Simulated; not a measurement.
# SSiCBrH3, HSE06: a self-consistent calculation at fixed positions

Program: an electronic-structure code (development build), plane waves with its own PAW datasets. The system is an isolated atom, molecule or cluster in a periodic box.

## Input

Lengths are in Å, energies in eV and positions fractional. Keys for the starting density, mixing and convergence are left out.

```yaml
crystal:
  lattice:
    - [12.472858, 0.0, 0.0]
    - [0.0, 16.157175, 0.0]
    - [0.0, 0.0, 14.36045]
  atoms:
    - { symbol: S, position: [0.477337739, 0.400773486, 0.474928251] }
    - { symbol: Si, position: [0.475162034, 0.524253527, 0.526886707] }
    - { symbol: C, position: [0.454834958, 0.604294892, 0.460688419] }
    - { symbol: Br, position: [0.560404978, 0.33935427, 0.592254354] }
    - { symbol: H, position: [0.503366043, 0.540068009, 0.618187017] }
    - { symbol: H, position: [0.455758895, 0.66064573, 0.468989597] }
    - { symbol: H, position: [0.439595022, 0.588279694, 0.381812983] }
kpoints:
  mp_grid: { grid: [1, 1, 1], shift: [0, 0, 0] }
magnetization:
  spin_polarized: false
scf:
  occupations: { method: gaussian, width: 0.0297 }
hamiltonian:
  pseudopotentials: { kind: paw }
  xc: hse06
basis:
  ecutwfc: 420
```

## Result

- Free energy: -4620.0816 eV per cell, -660.0117 eV per atom (its zero depends on the PAW datasets)
- Valence electrons: 24
- k-points at the start of the run: 1
- Spin: not polarised

Electrons near each atom are the smooth valence density's integral over a sphere (radii in Å: S 1.32, Si 1.40, C 1.06, Br 1.40, H 0.66). The spheres may overlap, only waves up to 11 Å⁻¹ are summed, and the values aren't ionic charges.

| Atom | Electrons |
|---|---|
| S 1 | 5.37 |
| Si 2 | 4.39 |
| C 3 | 4.48 |
| Br 4 | 6.07 |
| H 5 | 0.77 |
| H 6 | 1.11 |
| H 7 | 0.76 |

Long-wave Fourier components of the smooth valence density, as its integral over the cell times exp(-iG·r), in electrons:

| h k l | d, Å | Re | Im |
|---|---|---|---|
| 0 1 0 | 16.157 | -17.5 | -4.53 |
| 0 0 1 | 14.361 | -21.3 | 2.22 |
| 1 0 0 | 12.473 | -22.0 | -0.62 |
| 0 1 1 | 10.734 | 19.0 | 2.66 |
| 0 1 -1 | 10.734 | 12.3 | 4.64 |
| 1 1 0 | 9.873 | 18.8 | 5.14 |
| 1 -1 0 | 9.873 | 13.4 | -2.82 |
| 1 0 1 | 9.417 | 17.7 | -1.06 |
| 1 0 -1 | 9.417 | 21.3 | 2.79 |
| 1 1 1 | 8.136 | -18.5 | -2.79 |
| 1 1 -1 | 8.136 | -14.8 | -6.09 |
| 1 -1 1 | 8.136 | -8.16 | 2.05 |
| 1 -1 -1 | 8.136 | -16.2 | 1.90 |
| 0 2 0 | 8.079 | 3.95 | 3.77 |

This state isn't known to be the ground state.
